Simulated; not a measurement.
# NaCd4Te3, r2SCAN: a self-consistent calculation at fixed positions

Program: an electronic-structure code (development build), plane waves with its own PAW datasets. The cell is a known structure type with other elements put in, at an estimated volume. It was generated, and needn't be a real material.

## Input

Lengths are in Å, energies in eV and positions fractional. Keys for the starting density, mixing and convergence are left out.

```yaml
crystal:
  lattice:
    - [2.381305, 4.124534, 0.0]
    - [-2.381305, 4.124534, 0.0]
    - [0.0, -2.749689, 12.003281]
  atoms:
    - { symbol: Na, position: [0.5, 0.5, 0.5] }
    - { symbol: Cd, position: [0.09568, 0.09568, 0.28704] }
    - { symbol: Cd, position: [0.90432, 0.90432, 0.71296] }
    - { symbol: Cd, position: [0.29908, 0.29908, 0.89724] }
    - { symbol: Cd, position: [0.70092, 0.70092, 0.10276] }
    - { symbol: Te, position: [0.22053, 0.22053, 0.66159] }
    - { symbol: Te, position: [0.77947, 0.77947, 0.33841] }
    - { symbol: Te, position: [0.0, 0.0, 0.0] }
kpoints:
  mp_grid: { grid: [5, 5, 2], shift: [0.5, 0.5, 0.5] }
magnetization:
  spin_polarized: false
scf:
  occupations: { method: fermi_dirac }
  lower_state_search: "off"
hamiltonian:
  pseudopotentials: { kind: paw }
  xc: r2scan
basis:
  ecutwfc: 500
```

## Result

- Free energy: -55547.1753 eV per cell, -6943.3969 eV per atom (its zero depends on the PAW datasets)
- Energy extrapolated to zero smearing: -55547.0979 eV per cell
- Valence electrons: 137
- k-points at the start of the run: 15
- Spin: not polarised

Electrons near each atom are the smooth valence density's integral over a sphere (radii in Å: Na 1.40, Cd 1.40, Te 1.40). The spheres may overlap, only waves up to 11 Å⁻¹ are summed, and the values aren't ionic charges.

| Atom | Electrons |
|---|---|
| Na 1 | 8.19 |
| Cd 2 | 18.73 |
| Cd 3 | 18.73 |
| Cd 4 | 18.71 |
| Cd 5 | 18.71 |
| Te 6 | 14.21 |
| Te 7 | 14.21 |
| Te 8 | 14.09 |

Long-wave Fourier components of the smooth valence density, as its integral over the cell times exp(-iG·r), in electrons:

| h k l | d, Å | Re | Im |
|---|---|---|---|
| 0 0 1 | 12.003 | 12.5 | 0.00 |
| 0 0 2 | 6.002 | -12.3 | 0.00 |
| 0 1 0 | 4.098 | 25.3 | 0.00 |
| 1 0 0 | 4.098 | 25.3 | 0.00 |
| 1 1 -1 | 4.098 | 25.3 | 0.00 |
| 0 1 -1 | 4.020 | -17.1 | 0.00 |
| 1 0 -1 | 4.020 | -17.1 | 0.00 |
| 1 1 0 | 4.020 | -17.2 | 0.00 |
| 0 0 3 | 4.001 | 36.3 | 0.00 |
| 0 1 1 | 3.750 | 22.2 | 0.00 |
| 1 0 1 | 3.750 | 22.2 | 0.00 |
| 1 1 -2 | 3.750 | 22.3 | 0.00 |
| 0 1 -2 | 3.579 | -38.4 | 0.00 |
| 1 0 -2 | 3.579 | -38.4 | 0.00 |

This state isn't known to be the ground state.
